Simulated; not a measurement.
# Ga2CdS4, r2SCAN: a self-consistent calculation at fixed positions

Program: an electronic-structure code (development build), plane waves with its own PAW datasets. The cell is disordered. It was generated, and needn't be a real material.

## Input

Lengths are in Å, energies in eV and positions fractional. Keys for the starting density, mixing and convergence are left out.

```yaml
crystal:
  lattice:
    - [5.093847, 0.984293, 0.557855]
    - [-0.556858, 5.72027, 0.3748]
    - [-0.221155, -0.199129, 5.427006]
  atoms:
    - { symbol: Ga, position: [0.886847, 0.75999, 0.846808] }
    - { symbol: Ga, position: [0.67609, 0.790233, 0.36774] }
    - { symbol: Cd, position: [0.347861, 0.016145, 0.962912] }
    - { symbol: S, position: [0.95737, 0.297021, 0.680016] }
    - { symbol: S, position: [0.455358, 0.400515, 0.603294] }
    - { symbol: S, position: [0.167223, 0.552407, 0.230084] }
    - { symbol: S, position: [0.681478, 0.364644, 0.125321] }
kpoints:
  mp_grid: { grid: [4, 3, 4], shift: [0.0, 0.5, 0.5] }
magnetization:
  spin_polarized: false
scf:
  occupations: { method: fermi_dirac }
  lower_state_search: "off"
hamiltonian:
  pseudopotentials: { kind: paw }
  xc: r2scan
basis:
  ecutwfc: 500
```

## Result

- Free energy: -19468.7896 eV per cell, -2781.2557 eV per atom (its zero depends on the PAW datasets)
- Energy extrapolated to zero smearing: -19468.7323 eV per cell
- Valence electrons: 70
- k-points at the start of the run: 24
- Spin: not polarised

Electrons near each atom are the smooth valence density's integral over a sphere (radii in Å: Ga 1.40, Cd 1.40, S 1.32). The spheres may overlap, only waves up to 11 Å⁻¹ are summed, and the values aren't ionic charges.

| Atom | Electrons |
|---|---|
| Ga 1 | 11.63 |
| Ga 2 | 11.61 |
| Cd 3 | 18.51 |
| S 4 | 5.01 |
| S 5 | 5.00 |
| S 6 | 5.02 |
| S 7 | 4.99 |

Long-wave Fourier components of the smooth valence density, as the integral over the cell of the density times exp(-iG·r), in electrons:

| h k l | d, Å | Re | Im |
|---|---|---|---|
| 0 1 0 | 5.729 | 8.16 | 11.3 |
| 0 0 1 | 5.423 | 13.9 | 4.02 |
| 1 0 0 | 5.183 | -6.04 | 3.42 |
| 1 1 0 | 4.046 | -21.5 | -3.93 |
| 0 1 1 | 3.992 | 17.4 | 3.71 |
| 0 1 -1 | 3.887 | 11.3 | -5.50 |
| 1 0 1 | 3.859 | 2.29 | -4.39 |
| 1 -1 0 | 3.668 | 4.37 | -12.7 |
| 1 0 -1 | 3.644 | -3.87 | -19.8 |
| 1 1 1 | 3.347 | -7.20 | -6.14 |
| 1 1 -1 | 3.149 | -3.72 | -5.01 |
| 1 -1 1 | 3.072 | 1.15 | -19.2 |
| 1 -1 -1 | 3.006 | -20.6 | -22.3 |
| 0 2 0 | 2.864 | -3.39 | 7.06 |

This state isn't known to be the ground state.
